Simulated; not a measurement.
# F6BrCrCs2, a composed functional: a self-consistent calculation at fixed positions

Program: an electronic-structure code (development build), plane waves with its own PAW datasets. The cell is a known structure type with other elements put in, at an estimated volume. It was generated, and needn't be a real material.

## Input

Lengths are in Å, energies in eV and positions fractional. Keys for the starting density, mixing and convergence are left out.

```yaml
crystal:
  lattice:
    - [0.0, 4.5012182, 4.5012182]
    - [4.5012182, 0.0, 4.5012182]
    - [4.5012182, 4.5012182, 0.0]
  atoms:
    - { symbol: F, position: [0.785, 0.215, 0.215] }
    - { symbol: F, position: [0.215, 0.785, 0.215] }
    - { symbol: F, position: [0.215, 0.785, 0.785] }
    - { symbol: F, position: [0.785, 0.215, 0.785] }
    - { symbol: F, position: [0.215, 0.215, 0.785] }
    - { symbol: F, position: [0.785, 0.785, 0.215] }
    - { symbol: Br, position: [0.5, 0.5, 0.5] }
    - { symbol: Cr, position: [0.0, 0.0, 0.0] }
    - { symbol: Cs, position: [0.25, 0.25, 0.25] }
    - { symbol: Cs, position: [0.75, 0.75, 0.75] }
kpoints:
  mp_grid: { grid: [4, 4, 4], shift: [0.0, 0.0, 0.0] }
magnetization:
  spin_polarized: false
scf:
  occupations: { method: fermi_dirac }
  lower_state_search: "off"
hamiltonian:
  pseudopotentials: { kind: paw }
  xc: { exchange: { b88: 0.14, rpbe: 0.86 }, correlation: vwn5 }
basis:
  ecutwfc: 420
```

## Result

- Free energy: -22654.0022 eV per cell, -2265.4002 eV per atom (its zero depends on the PAW datasets)
- Energy extrapolated to zero smearing: -22653.7702 eV per cell
- Valence electrons: 81
- k-points at the start of the run: 8
- Spin: not polarised

Electrons near each atom are the smooth valence density's integral over a sphere (radii in Å: F 0.96, Br 1.40, Cr 1.40, Cs 1.40). The spheres may overlap, only waves up to 11 Å⁻¹ are summed, and the values aren't ionic charges.

| Atom | Electrons |
|---|---|
| F 1 | 6.69 |
| F 2 | 6.69 |
| F 3 | 6.69 |
| F 4 | 6.69 |
| F 5 | 6.69 |
| F 6 | 6.69 |
| Br 7 | 5.92 |
| Cr 8 | 14.01 |
| Cs 9 | 6.74 |
| Cs 10 | 6.74 |

Long-wave Fourier components of the smooth valence density, as its integral over the cell times exp(-iG·r), in electrons:

| h k l | d, Å | Re | Im |
|---|---|---|---|
| 0 1 0 | 5.198 | 15.0 | 0.00 |
| 1 0 0 | 5.198 | 15.0 | 0.00 |
| 1 1 1 | 5.198 | 15.0 | 0.00 |
| 0 0 1 | 5.198 | 15.0 | 0.00 |
| 0 1 1 | 4.501 | 19.1 | 0.00 |
| 1 0 1 | 4.501 | 19.1 | 0.00 |
| 1 1 0 | 4.501 | 19.1 | 0.00 |
| 0 1 -1 | 3.183 | 10.2 | 0.00 |
| 1 0 -1 | 3.183 | 10.2 | 0.00 |
| 1 1 2 | 3.183 | 10.2 | 0.00 |
| 1 -1 0 | 3.183 | 10.2 | 0.00 |
| 1 2 1 | 3.183 | 10.2 | 0.00 |
| 2 1 1 | 3.183 | 10.2 | 0.00 |
| 0 1 2 | 2.714 | 4.40 | 0.00 |

This state isn't known to be the ground state.
